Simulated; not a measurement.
# Ti2Ir2, LDA with spin-orbit coupling: a self-consistent calculation at fixed positions

Program: an electronic-structure code (development build), plane waves with its own PAW datasets. The cell is a known structure type with other elements put in, at an estimated volume. It was generated, and needn't be a real material.

## Input

Lengths are in Å, energies in eV and positions fractional. Keys for the starting density, mixing and convergence are left out.

```yaml
crystal:
  lattice:
    - [3.996457, 0.0, 0.0]
    - [0.0, 3.996457, 0.0]
    - [0.0, 0.0, 3.829731]
  atoms:
    - { symbol: Ti, position: [0.0, 0.5, 0.5] }
    - { symbol: Ti, position: [0.5, 0.0, 0.5] }
    - { symbol: Ir, position: [0.5, 0.5, 0.0] }
    - { symbol: Ir, position: [0.0, 0.0, 0.0] }
kpoints:
  mp_grid: { grid: [5, 5, 5], shift: [0.0, 0.0, 0.5] }
magnetization:
  noncollinear: true
  spin_orbit: true
scf:
  occupations: { method: fermi_dirac, width: 0.0547 }
hamiltonian:
  pseudopotentials: { kind: paw_fr }
  xc: lda
basis:
  ecutwfc: 420
```

## Result

- Free energy: -28291.7038 eV per cell, -7072.9259 eV per atom (its zero depends on the PAW datasets)
- Energy extrapolated to zero smearing: -28291.6766 eV per cell
- Valence electrons: 58
- k-points at the start of the run: 18
- Spin: spinor wavefunctions, with every site's spin moment under 0.01 μB

Electrons near each atom are the smooth valence density's integral over a sphere (radii in Å: Ti 1.40, Ir 1.40). The spheres may overlap, only waves up to 11 Å⁻¹ are summed, and the values aren't ionic charges.

| Atom | Electrons |
|---|---|
| Ti 1 | 11.13 |
| Ti 2 | 11.13 |
| Ir 3 | 16.07 |
| Ir 4 | 16.07 |

Long-wave Fourier components of the smooth valence density, as its integral over the cell times exp(-iG·r), in electrons:

| h k l | d, Å | Re | Im |
|---|---|---|---|
| 0 0 1 | 3.830 | 6.96 | 0.00 |
| 1 1 0 | 2.826 | 4.83 | 0.00 |
| 1 -1 0 | 2.826 | 4.83 | 0.00 |
| 1 1 1 | 2.274 | 25.1 | 0.00 |
| 1 1 -1 | 2.274 | 25.1 | 0.00 |
| 1 -1 1 | 2.274 | 25.1 | 0.00 |
| 1 -1 -1 | 2.274 | 25.1 | 0.00 |
| 0 2 0 | 1.998 | 20.9 | 0.00 |
| 2 0 0 | 1.998 | 20.9 | 0.00 |
| 0 0 2 | 1.915 | 19.2 | 0.00 |
| 0 2 1 | 1.772 | 0.72 | 0.00 |
| 0 2 -1 | 1.772 | 0.72 | 0.00 |
| 2 0 1 | 1.772 | 0.72 | 0.00 |
| 2 0 -1 | 1.772 | 0.72 | 0.00 |

This state isn't known to be the ground state.
